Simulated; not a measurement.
# As4Cu2Re2, r2SCAN: a self-consistent calculation at fixed positions

Program: an electronic-structure code (development build), plane waves with its own PAW datasets. The cell is a known structure type with other elements put in, at an estimated volume. It was generated, and needn't be a real material.

## Input

Lengths are in Å, energies in eV and positions fractional. Keys for the starting density, mixing and convergence are left out.

```yaml
crystal:
  lattice:
    - [3.617584, 0.0, 0.0]
    - [0.0, 3.617584, 0.0]
    - [0.0, 0.0, 9.179261]
  atoms:
    - { symbol: As, position: [0.25, 0.25, 0.6581] }
    - { symbol: As, position: [0.75, 0.75, 0.3419] }
    - { symbol: Cu, position: [0.75, 0.25, 0.5] }
    - { symbol: Cu, position: [0.25, 0.75, 0.5] }
    - { symbol: Re, position: [0.25, 0.25, 0.23844] }
    - { symbol: Re, position: [0.75, 0.75, 0.76156] }
    - { symbol: As, position: [0.75, 0.25, 0.0] }
    - { symbol: As, position: [0.25, 0.75, 0.0] }
kpoints:
  mp_grid: { grid: [5, 5, 2], shift: [0.5, 0.5, 0.5] }
magnetization:
  spin_polarized: false
scf:
  occupations: { method: fermi_dirac }
  lower_state_search: "off"
hamiltonian:
  pseudopotentials: { kind: paw }
  xc: r2scan
basis:
  ecutwfc: 500
```

## Result

- Free energy: -54475.8282 eV per cell, -6809.4785 eV per atom (its zero depends on the PAW datasets)
- Energy extrapolated to zero smearing: -54475.6881 eV per cell
- Valence electrons: 128
- k-points at the start of the run: 6
- Spin: not polarised

Electrons near each atom are the smooth valence density's integral over a sphere (radii in Å: As 1.40, Cu 1.40, Re 1.40). The spheres may overlap, only waves up to 11 Å⁻¹ are summed, and the values aren't ionic charges.

| Atom | Electrons |
|---|---|
| As 1 | 14.59 |
| As 2 | 14.59 |
| Cu 3 | 19.25 |
| Cu 4 | 19.25 |
| Re 5 | 13.49 |
| Re 6 | 13.49 |
| As 7 | 14.27 |
| As 8 | 14.27 |

Long-wave Fourier components of the smooth valence density, as its integral over the cell times exp(-iG·r), in electrons:

| h k l | d, Å | Re | Im |
|---|---|---|---|
| 0 0 1 | 9.179 | -21.8 | 0.00 |
| 0 0 2 | 4.590 | 25.6 | 0.00 |
| 0 1 1 | 3.366 | -0.34 | 0.00 |
| 0 1 -1 | 3.366 | 0.34 | 0.00 |
| 1 0 1 | 3.366 | -0.34 | 0.00 |
| 1 0 -1 | 3.366 | 0.34 | 0.00 |
| 0 0 3 | 3.060 | 7.33 | 0.00 |
| 0 1 2 | 2.841 | -20.0 | 0.00 |
| 0 1 -2 | 2.841 | 20.0 | 0.00 |
| 1 0 2 | 2.841 | -20.0 | 0.00 |
| 1 0 -2 | 2.841 | 20.0 | 0.00 |
| 1 1 0 | 2.558 | 13.3 | 0.00 |
| 1 -1 0 | 2.558 | -13.3 | 0.00 |
| 1 1 1 | 2.464 | -0.34 | 0.00 |

This state isn't known to be the ground state.
